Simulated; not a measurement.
# Sb2Ag2Mg2, PBE: a self-consistent calculation at fixed positions

Program: an electronic-structure code (development build), plane waves with its own PAW datasets. The cell is disordered. It was generated, and needn't be a real material.

## Input

Lengths are in Å, energies in eV and positions fractional. Keys for the starting density, mixing and convergence are left out.

```yaml
crystal:
  lattice:
    - [5.466752, -0.332389, 0.153849]
    - [-0.08738, 5.235368, -0.703689]
    - [0.004795, 0.380734, 4.959715]
  atoms:
    - { symbol: Sb, position: [0.727243, 0.950454, 0.175591] }
    - { symbol: Sb, position: [0.112093, 0.38477, 0.821127] }
    - { symbol: Ag, position: [0.513255, 0.73687, 0.67016] }
    - { symbol: Ag, position: [0.27391, 0.167593, 0.29758] }
    - { symbol: Mg, position: [0.021255, 0.873489, 0.703138] }
    - { symbol: Mg, position: [0.854803, 0.46932, 0.325454] }
kpoints:
  mp_grid: { grid: [4, 4, 4], shift: [0.0, 0.5, 0.0] }
magnetization:
  spin_polarized: false
scf:
  occupations: { method: fermi_dirac }
  lower_state_search: "off"
hamiltonian:
  pseudopotentials: { kind: paw }
  xc: pbe
basis:
  ecutwfc: 420
```

## Result

- Free energy: -31997.9182 eV per cell, -5332.9864 eV per atom (its zero depends on the PAW datasets)
- Energy extrapolated to zero smearing: -31997.9129 eV per cell
- Valence electrons: 88
- k-points at the start of the run: 32
- Spin: not polarised

Electrons near each atom are the smooth valence density's integral over a sphere (radii in Å: Sb 1.40, Ag 1.40, Mg 1.40). The spheres may overlap, only waves up to 11 Å⁻¹ are summed, and the values aren't ionic charges.

| Atom | Electrons |
|---|---|
| Sb 1 | 13.18 |
| Sb 2 | 13.23 |
| Ag 3 | 18.02 |
| Ag 4 | 18.00 |
| Mg 5 | 9.05 |
| Mg 6 | 8.97 |

Long-wave Fourier components of the smooth valence density, as the integral over the cell of the density times exp(-iG·r), in electrons:

| h k l | d, Å | Re | Im |
|---|---|---|---|
| 1 0 0 | 5.460 | 2.62 | -5.04 |
| 0 1 0 | 5.258 | 6.83 | 2.19 |
| 0 0 1 | 4.965 | -8.19 | -0.55 |
| 1 -1 0 | 3.947 | 13.1 | 15.3 |
| 0 1 -1 | 3.714 | 23.4 | 6.19 |
| 1 0 1 | 3.710 | 12.9 | 3.94 |
| 1 1 0 | 3.646 | -25.5 | -12.5 |
| 1 0 -1 | 3.638 | -1.06 | 1.77 |
| 0 1 1 | 3.514 | -20.1 | -16.8 |
| 1 -1 1 | 3.177 | -20.6 | 6.55 |
| 1 -1 -1 | 3.009 | 14.6 | 9.21 |
| 1 1 -1 | 2.975 | -6.42 | -2.24 |
| 1 1 1 | 2.904 | 1.82 | 26.8 |
| 2 0 0 | 2.730 | -1.30 | -3.96 |

This state isn't known to be the ground state.
